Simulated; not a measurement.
# NiO2Ag2, PBEsol: a self-consistent calculation at fixed positions

Program: an electronic-structure code (development build), plane waves with its own PAW datasets. The cell is strained, with displaced atoms. It was generated, and needn't be a real material.

## Input

Lengths are in Å, energies in eV and positions fractional. Keys for the starting density, mixing and convergence are left out.

```yaml
crystal:
  lattice:
    - [-0.012368, 3.003948, 0.001614]
    - [2.607893, -1.512685, 0.006377]
    - [-0.896267, 1.501098, -8.315614]
  atoms:
    - { symbol: Ni, position: [0.000522, 0.014745, 0.001168] }
    - { symbol: O, position: [0.396628, 0.663392, 0.879509] }
    - { symbol: O, position: [0.610334, 0.351446, 0.12492] }
    - { symbol: Ag, position: [0.797501, 0.228639, 0.635925] }
    - { symbol: Ag, position: [0.223042, 0.788363, 0.361838] }
kpoints:
  mp_grid: { grid: [7, 7, 2], shift: [0.5, 0.0, 0.0] }
magnetization:
  spin_polarized: false
scf:
  occupations: { method: fermi_dirac }
  lower_state_search: "off"
hamiltonian:
  pseudopotentials: { kind: paw }
  xc: pbesol
basis:
  ecutwfc: 420
```

## Result

- Free energy: -21967.9189 eV per cell, -4393.5838 eV per atom (its zero depends on the PAW datasets)
- Energy extrapolated to zero smearing: -21967.8654 eV per cell
- Valence electrons: 68
- k-points at the start of the run: 50
- Spin: not polarised

Electrons near each atom are the smooth valence density's integral over a sphere (radii in Å: Ni 1.38, O 0.95, Ag 1.40). The spheres may overlap, only waves up to 11 Å⁻¹ are summed, and the values aren't ionic charges.

| Atom | Electrons |
|---|---|
| Ni 1 | 18.04 |
| O 2 | 5.51 |
| O 3 | 5.51 |
| Ag 4 | 17.92 |
| Ag 5 | 17.92 |

Long-wave Fourier components of the smooth valence density, as the integral over the cell of the density times exp(-iG·r), in electrons:

| h k l | d, Å | Re | Im |
|---|---|---|---|
| 0 0 1 | 8.314 | 2.16 | -0.41 |
| 0 0 2 | 4.157 | 11.0 | -0.29 |
| 0 0 3 | 2.771 | 27.3 | 0.37 |
| 1 -1 1 | 2.597 | 12.9 | 0.93 |
| 0 1 0 | 2.586 | 12.2 | -1.17 |
| 1 0 0 | 2.579 | 11.5 | -0.24 |
| 1 -1 0 | 2.554 | -8.43 | 1.31 |
| 0 1 -1 | 2.550 | -5.37 | 0.06 |
| 1 0 1 | 2.536 | -8.11 | 1.02 |
| 1 -1 2 | 2.410 | 15.8 | 0.95 |
| 1 0 -1 | 2.397 | 16.8 | -0.76 |
| 0 1 1 | 2.396 | 17.6 | -1.36 |
| 0 1 -2 | 2.312 | 36.1 | -2.29 |
| 1 -1 -1 | 2.311 | 34.2 | 0.96 |

This state isn't known to be the ground state. Spin polarisation was switched off, and a magnetic state may lie much lower.
